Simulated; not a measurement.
# Yb4Bi4Au4, PBE: a self-consistent calculation at fixed positions

Program: an electronic-structure code (development build), plane waves with its own PAW datasets. The cell is disordered. It was generated, and needn't be a real material.

## Input

Lengths are in Å, energies in eV and positions fractional. Keys for the starting density, mixing and convergence are left out.

```yaml
crystal:
  lattice:
    - [8.131177, 0.905479, -0.149814]
    - [1.340195, 7.489179, 0.573955]
    - [-0.428132, -0.71799, 5.496954]
  atoms:
    - { symbol: Yb, position: [0.624025, 0.000187, 0.292437] }
    - { symbol: Yb, position: [0.42154, 0.125289, 0.764421] }
    - { symbol: Yb, position: [0.618088, 0.434161, 0.193227] }
    - { symbol: Yb, position: [0.806012, 0.675499, 0.700142] }
    - { symbol: Bi, position: [0.149223, 0.085331, 0.091562] }
    - { symbol: Bi, position: [0.168768, 0.469755, 0.949212] }
    - { symbol: Bi, position: [0.980012, 0.782439, 0.201307] }
    - { symbol: Bi, position: [0.073436, 0.037835, 0.575795] }
    - { symbol: Au, position: [0.322931, 0.757636, 0.318885] }
    - { symbol: Au, position: [0.052357, 0.400803, 0.390242] }
    - { symbol: Au, position: [0.737511, 0.288507, 0.698954] }
    - { symbol: Au, position: [0.437076, 0.697239, 0.79344] }
kpoints:
  mp_grid: { grid: [3, 3, 3], shift: [0.5, 0.0, 0.0] }
magnetization:
  spin_polarized: false
scf:
  occupations: { method: fermi_dirac }
  lower_state_search: "off"
hamiltonian:
  pseudopotentials: { kind: paw }
  xc: pbe
basis:
  ecutwfc: 420
```

## Result

- Free energy: -157363.7962 eV per cell, -13113.6497 eV per atom (its zero depends on the PAW datasets)
- Energy extrapolated to zero smearing: -157363.5803 eV per cell
- Valence electrons: 232
- k-points at the start of the run: 14
- Spin: not polarised

Electrons near each atom are the smooth valence density's integral over a sphere (radii in Å: Yb 1.40, Bi 1.40, Au 1.40). The spheres may overlap, only waves up to 11 Å⁻¹ are summed, and the values aren't ionic charges.

| Atom | Electrons |
|---|---|
| Yb 1 | 22.07 |
| Yb 2 | 22.09 |
| Yb 3 | 21.98 |
| Yb 4 | 22.03 |
| Bi 5 | 13.03 |
| Bi 6 | 12.95 |
| Bi 7 | 13.05 |
| Bi 8 | 12.98 |
| Au 9 | 17.91 |
| Au 10 | 17.86 |
| Au 11 | 17.79 |
| Au 12 | 17.75 |

Long-wave Fourier components of the smooth valence density, as its integral over the cell times exp(-iG·r), in electrons:

| h k l | d, Å | Re | Im |
|---|---|---|---|
| 1 0 0 | 7.816 | -13.3 | 3.63 |
| 0 1 0 | 7.316 | -1.78 | 2.52 |
| 1 1 0 | 6.278 | -6.64 | -15.0 |
| 0 0 1 | 5.523 | -8.39 | -1.67 |
| 1 -1 0 | 4.728 | -15.7 | -15.5 |
| 1 0 -1 | 4.726 | -6.70 | -5.09 |
| 0 1 -1 | 4.489 | -16.5 | 1.87 |
| 1 1 -1 | 4.387 | -7.50 | 27.7 |
| 0 1 1 | 4.332 | -2.42 | -5.02 |
| 1 0 1 | 4.323 | -16.4 | -22.7 |
| 1 1 1 | 3.942 | 17.3 | -12.2 |
| 2 1 0 | 3.929 | -32.8 | -0.49 |
| 2 0 0 | 3.908 | 4.04 | -22.7 |
| 1 2 0 | 3.733 | -13.0 | 14.3 |

This state isn't known to be the ground state.
